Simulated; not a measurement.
# Fe3As3Mn3, PBE: a self-consistent calculation at fixed positions

Program: an electronic-structure code (development build), plane waves with its own PAW datasets. The cell is strained, with displaced atoms. It was generated, and needn't be a real material.

## Input

Lengths are in Å, energies in eV and positions fractional. Keys for the starting density, mixing and convergence are left out.

```yaml
crystal:
  lattice:
    - [6.256093, -0.011041, -0.058638]
    - [-3.137608, 5.484114, 0.054449]
    - [-0.033181, 0.01642, 3.424007]
  atoms:
    - { symbol: Fe, position: [0.268392, 0.991644, 0.034144] }
    - { symbol: Fe, position: [0.676169, 0.705038, 0.051035] }
    - { symbol: Fe, position: [0.997217, 0.261599, 0.991702] }
    - { symbol: As, position: [0.320961, 0.661309, 0.009276] }
    - { symbol: As, position: [0.646754, 0.340526, 0.997561] }
    - { symbol: As, position: [0.00989, 0.969098, 0.524727] }
    - { symbol: Mn, position: [0.563225, 0.975411, 0.447671] }
    - { symbol: Mn, position: [0.412579, 0.431575, 0.475401] }
    - { symbol: Mn, position: [0.980405, 0.592224, 0.555757] }
kpoints:
  mp_grid: { grid: [4, 4, 5], shift: [0.5, 0.0, 0.0] }
magnetization:
  spin_polarized: false
scf:
  occupations: { method: fermi_dirac }
  lower_state_search: "off"
hamiltonian:
  pseudopotentials: { kind: paw }
  xc: pbe
basis:
  ecutwfc: 420
```

## Result

- Free energy: -39703.8058 eV per cell, -4411.5340 eV per atom (its zero depends on the PAW datasets)
- Energy extrapolated to zero smearing: -39703.4859 eV per cell
- Valence electrons: 138
- k-points at the start of the run: 40
- Spin: not polarised

Electrons near each atom are the smooth valence density's integral over a sphere (radii in Å: Fe 1.40, As 1.40, Mn 1.40). The spheres may overlap, only waves up to 11 Å⁻¹ are summed, and the values aren't ionic charges.

| Atom | Electrons |
|---|---|
| Fe 1 | 16.34 |
| Fe 2 | 16.49 |
| Fe 3 | 15.81 |
| As 4 | 15.00 |
| As 5 | 14.66 |
| As 6 | 14.58 |
| Mn 7 | 14.62 |
| Mn 8 | 14.84 |
| Mn 9 | 14.73 |

Long-wave Fourier components of the smooth valence density, as its integral over the cell times exp(-iG·r), in electrons:

| h k l | d, Å | Re | Im |
|---|---|---|---|
| 0 1 0 | 5.478 | -1.93 | 6.62 |
| 1 -1 0 | 5.440 | 3.23 | -1.86 |
| 1 0 0 | 5.424 | -4.61 | -3.53 |
| 0 0 1 | 3.423 | 14.7 | -6.18 |
| 1 -2 0 | 3.159 | -1.04 | -6.89 |
| 1 1 0 | 3.149 | 6.73 | -12.1 |
| 2 -1 0 | 3.128 | 0.75 | 2.20 |
| 1 -1 -1 | 2.926 | -7.88 | 6.65 |
| 0 1 1 | 2.916 | -2.81 | -9.31 |
| 1 0 -1 | 2.911 | -7.03 | -13.4 |
| 0 1 -1 | 2.891 | -7.56 | -0.20 |
| 1 0 1 | 2.880 | -6.47 | 10.8 |
| 1 -1 1 | 2.870 | -1.97 | 0.85 |
| 0 2 0 | 2.739 | 11.2 | 1.99 |

This state isn't known to be the ground state.
